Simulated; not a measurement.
# BaMg2Li2Si2Al2Ti2Au4, a composed functional: a self-consistent calculation at fixed positions

Program: an electronic-structure code (development build), plane waves with its own PAW datasets. The cell is a stack of two films. It was generated, and needn't be a real material.

## Input

Lengths are in Å, energies in eV and positions fractional. Keys for the starting density, mixing and convergence are left out.

```yaml
crystal:
  lattice:
    - [4.698875, 0.03252, -0.064362]
    - [2.321272, -3.947713, 0.020918]
    - [-0.24073, -0.229326, 17.753368]
  atoms:
    - { symbol: Ba, position: [0.871817, 0.12073, 0.443506] }
    - { symbol: Mg, position: [0.898858, 0.11407, 0.236002] }
    - { symbol: Mg, position: [0.225086, 0.434412, 0.13919] }
    - { symbol: Li, position: [0.554112, 0.782546, 0.07727] }
    - { symbol: Li, position: [0.56468, 0.770825, 0.295614] }
    - { symbol: Si, position: [0.88013, 0.114556, 0.073124] }
    - { symbol: Si, position: [0.225901, 0.445481, 0.30649] }
    - { symbol: Al, position: [0.985657, 0.718139, 0.678374] }
    - { symbol: Al, position: [0.340452, 0.036903, 0.895669] }
    - { symbol: Ti, position: [0.318285, 0.059003, 0.570737] }
    - { symbol: Ti, position: [0.67021, 0.361872, 0.786242] }
    - { symbol: Au, position: [0.320605, 0.070529, 0.730335] }
    - { symbol: Au, position: [0.659244, 0.384482, 0.948816] }
    - { symbol: Au, position: [0.655697, 0.389381, 0.625241] }
    - { symbol: Au, position: [0.978323, 0.718603, 0.842235] }
kpoints:
  mp_grid: { grid: [5, 5, 1], shift: [0.0, 0.5, 0.5] }
magnetization:
  spin_polarized: false
scf:
  occupations: { method: fermi_dirac }
  lower_state_search: "off"
hamiltonian:
  pseudopotentials: { kind: paw }
  xc: { exchange: r2scan, correlation: pbesol }
basis:
  ecutwfc: 500
```

## Result

- Free energy: -70337.1388 eV per cell, -4689.1426 eV per atom (its zero depends on the PAW datasets)
- Energy extrapolated to zero smearing: -70336.9910 eV per cell
- Valence electrons: 150
- k-points at the start of the run: 13
- Spin: not polarised

Electrons near each atom are the smooth valence density's integral over a sphere (radii in Å: Ba 1.40, Mg 1.40, Li 1.40, Si 1.40, Al 1.40, Ti 1.40, Au 1.40). The spheres may overlap, only waves up to 11 Å⁻¹ are summed, and the values aren't ionic charges.

| Atom | Electrons |
|---|---|
| Ba 1 | 7.39 |
| Mg 2 | 8.82 |
| Mg 3 | 8.81 |
| Li 4 | 2.73 |
| Li 5 | 2.71 |
| Si 6 | 3.25 |
| Si 7 | 3.14 |
| Al 8 | 1.92 |
| Al 9 | 1.83 |
| Ti 10 | 10.59 |
| Ti 11 | 10.65 |
| Au 12 | 17.96 |
| Au 13 | 17.87 |
| Au 14 | 17.93 |
| Au 15 | 17.89 |

Long-wave Fourier components of the smooth valence density, as its integral over the cell times exp(-iG·r), in electrons:

| h k l | d, Å | Re | Im |
|---|---|---|---|
| 0 0 1 | 17.744 | 7.61 | 44.0 |
| 0 0 2 | 8.872 | -19.9 | -5.08 |
| 0 0 3 | 5.915 | -4.79 | 11.6 |
| 0 0 4 | 4.436 | -4.96 | -1.27 |
| 1 0 0 | 4.065 | -6.00 | 13.5 |
| 1 1 0 | 4.017 | 20.7 | -6.37 |
| 1 0 -1 | 3.994 | 11.1 | 22.2 |
| 0 1 0 | 3.963 | -5.58 | -29.4 |
| 1 0 1 | 3.931 | 1.54 | -5.82 |
| 1 1 -1 | 3.926 | -5.32 | 14.7 |
| 1 1 1 | 3.910 | 13.0 | 13.2 |
| 0 1 1 | 3.889 | -14.6 | 4.47 |
| 0 1 -1 | 3.846 | -21.9 | 10.8 |
| 1 0 -2 | 3.748 | 7.35 | -6.23 |

This state isn't known to be the ground state.
